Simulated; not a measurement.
# Li2CuO2, a composed functional: a self-consistent calculation at fixed positions

Program: an electronic-structure code (development build), plane waves with its own PAW datasets. The cell is strained, with displaced atoms. It was generated, and needn't be a real material.

## Input

Lengths are in Å, energies in eV and positions fractional. Keys for the starting density, mixing and convergence are left out.

```yaml
crystal:
  lattice:
    - [-0.077712, 2.850318, 0.013787]
    - [3.554191, -0.099292, -0.018669]
    - [1.762193, 1.352913, -4.924661]
  atoms:
    - { symbol: Li, position: [0.363773, 0.789486, 0.384439] }
    - { symbol: Li, position: [0.641133, 0.181184, 0.597929] }
    - { symbol: Cu, position: [0.105903, 0.530512, 0.976095], spin: 1.0 }
    - { symbol: O, position: [0.44089, 0.357503, 0.287007] }
    - { symbol: O, position: [0.625496, 0.606028, 0.73029] }
kpoints:
  mp_grid: { grid: [7, 5, 4], shift: [0, 0, 0] }
magnetization:
  spin_polarized: true
scf:
  occupations: { method: fermi_dirac }
hamiltonian:
  pseudopotentials: { kind: paw }
  xc: { preset: r2scan0, exx: 0.196 }
basis:
  ecutwfc: 500
```

## Result

- Free energy: -8178.0447 eV per cell, -1635.6089 eV per atom (its zero depends on the PAW datasets)
- Energy extrapolated to zero smearing: -8178.0447 eV per cell
- Valence electrons: 37
- k-points at the start of the run: 71
- Spin: collinear
- Total spin moment of the cell: about 1.0 μB

Electrons near each atom are the smooth valence density's integral over a sphere (radii in Å: Li 1.40, Cu 1.40, O 0.95). The spheres may overlap, only waves up to 11 Å⁻¹ are summed, and the values aren't ionic charges. The spin moments are the program's own, from other spheres that don't overlap.

| Atom | Electrons | Spin moment, μB |
|---|---|---|
| Li 1 | 3.84 | 0.00 |
| Li 2 | 4.02 | 0.00 |
| Cu 3 | 19.25 | 0.67 |
| O 4 | 5.74 | 0.14 |
| O 5 | 5.85 | 0.15 |

Long-wave Fourier components of the smooth valence density, as its integral over the cell times exp(-iG·r), in electrons:

| h k l | d, Å | Re | Im |
|---|---|---|---|
| 0 0 1 | 4.922 | 10.9 | 2.38 |
| 0 1 1 | 3.350 | -19.4 | 0.51 |
| 0 1 0 | 3.329 | -20.4 | 2.17 |
| 1 0 0 | 2.741 | 1.46 | -7.02 |
| 1 0 1 | 2.728 | 8.91 | -5.94 |
| 0 0 2 | 2.461 | 6.01 | 4.79 |
| 0 1 2 | 2.421 | -8.60 | -1.95 |
| 0 1 -1 | 2.398 | -8.77 | 5.27 |
| 1 -1 0 | 2.283 | -7.49 | 3.81 |
| 1 1 1 | 2.164 | -5.95 | 6.55 |
| 1 0 -1 | 2.160 | 16.0 | -9.74 |
| 1 0 2 | 2.141 | 19.3 | -6.16 |
| 1 -1 -1 | 2.082 | -7.87 | 6.56 |
| 1 -1 1 | 2.061 | -10.3 | 4.43 |

This state isn't known to be the ground state.
